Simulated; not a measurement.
# Eu2W2O8, PBE: a self-consistent calculation at fixed positions

Program: an electronic-structure code (development build), plane waves with its own PAW datasets. The cell is a known structure type with other elements put in, at an estimated volume. It was generated, and needn't be a real material.

## Input

Lengths are in Å, energies in eV and positions fractional. Keys for the starting density, mixing and convergence are left out.

```yaml
crystal:
  lattice:
    - [0.0, 5.464045, 0.0]
    - [5.464045, 0.0, 0.0]
    - [2.732022, 2.732022, -6.08445]
  atoms:
    - { symbol: Eu, position: [0.875, 0.625, 0.75] }
    - { symbol: Eu, position: [0.125, 0.375, 0.25] }
    - { symbol: W, position: [0.375, 0.125, 0.75] }
    - { symbol: W, position: [0.625, 0.875, 0.25] }
    - { symbol: O, position: [0.21821, 0.34291, 0.58738] }
    - { symbol: O, position: [0.84291, 0.19441, 0.08738] }
    - { symbol: O, position: [0.69441, 0.06971, 0.58738] }
    - { symbol: O, position: [0.56971, 0.71821, 0.08738] }
    - { symbol: O, position: [0.78179, 0.65709, 0.41262] }
    - { symbol: O, position: [0.15709, 0.80559, 0.91262] }
    - { symbol: O, position: [0.30559, 0.93029, 0.41262] }
    - { symbol: O, position: [0.43029, 0.28179, 0.91262] }
kpoints:
  mp_grid: { grid: [4, 4, 3], shift: [0.5, 0.5, 0.5] }
magnetization:
  spin_polarized: false
scf:
  occupations: { method: cold, width: 0.0272 }
  lower_state_search: "off"
hamiltonian:
  pseudopotentials: { kind: paw }
  xc: pbe
basis:
  ecutwfc: 420
```

## Result

- Free energy: -42839.3343 eV per cell, -3569.9445 eV per atom (its zero depends on the PAW datasets)
- Energy extrapolated to zero smearing: -42839.3359 eV per cell
- Valence electrons: 110
- k-points at the start of the run: 24
- Spin: not polarised

Electrons near each atom are the smooth valence density's integral over a sphere (radii in Å: Eu 1.40, W 1.40, O 0.95). The spheres may overlap, only waves up to 11 Å⁻¹ are summed, and the values aren't ionic charges.

| Atom | Electrons |
|---|---|
| Eu 1 | 14.68 |
| Eu 2 | 14.68 |
| W 3 | 13.93 |
| W 4 | 13.93 |
| O 5 | 5.76 |
| O 6 | 5.76 |
| O 7 | 5.76 |
| O 8 | 5.76 |
| O 9 | 5.76 |
| O 10 | 5.76 |
| O 11 | 5.76 |
| O 12 | 5.76 |

Long-wave Fourier components of the smooth valence density, as its integral over the cell times exp(-iG·r), in electrons:

| h k l | d, Å | Re | Im |
|---|---|---|---|
| 0 1 0 | 4.985 | 1.53 | 0.00 |
| 0 1 1 | 4.985 | 1.54 | 0.00 |
| 1 0 0 | 4.985 | -1.55 | 0.00 |
| 1 0 1 | 4.985 | 1.55 | 0.00 |
| 1 1 0 | 3.262 | -37.3 | 0.00 |
| 1 -1 1 | 3.262 | 37.3 | 0.00 |
| 1 -1 -1 | 3.262 | -37.3 | 0.00 |
| 1 1 2 | 3.262 | 37.3 | 0.00 |
| 0 1 -1 | 3.257 | -4.44 | 0.00 |
| 1 0 -1 | 3.257 | -4.42 | 0.00 |
| 0 1 2 | 3.257 | -4.44 | 0.00 |
| 1 0 2 | 3.257 | 4.42 | 0.00 |
| 0 0 2 | 3.042 | -17.7 | 0.00 |
| 0 2 1 | 2.732 | 11.7 | 0.00 |

This state isn't known to be the ground state.
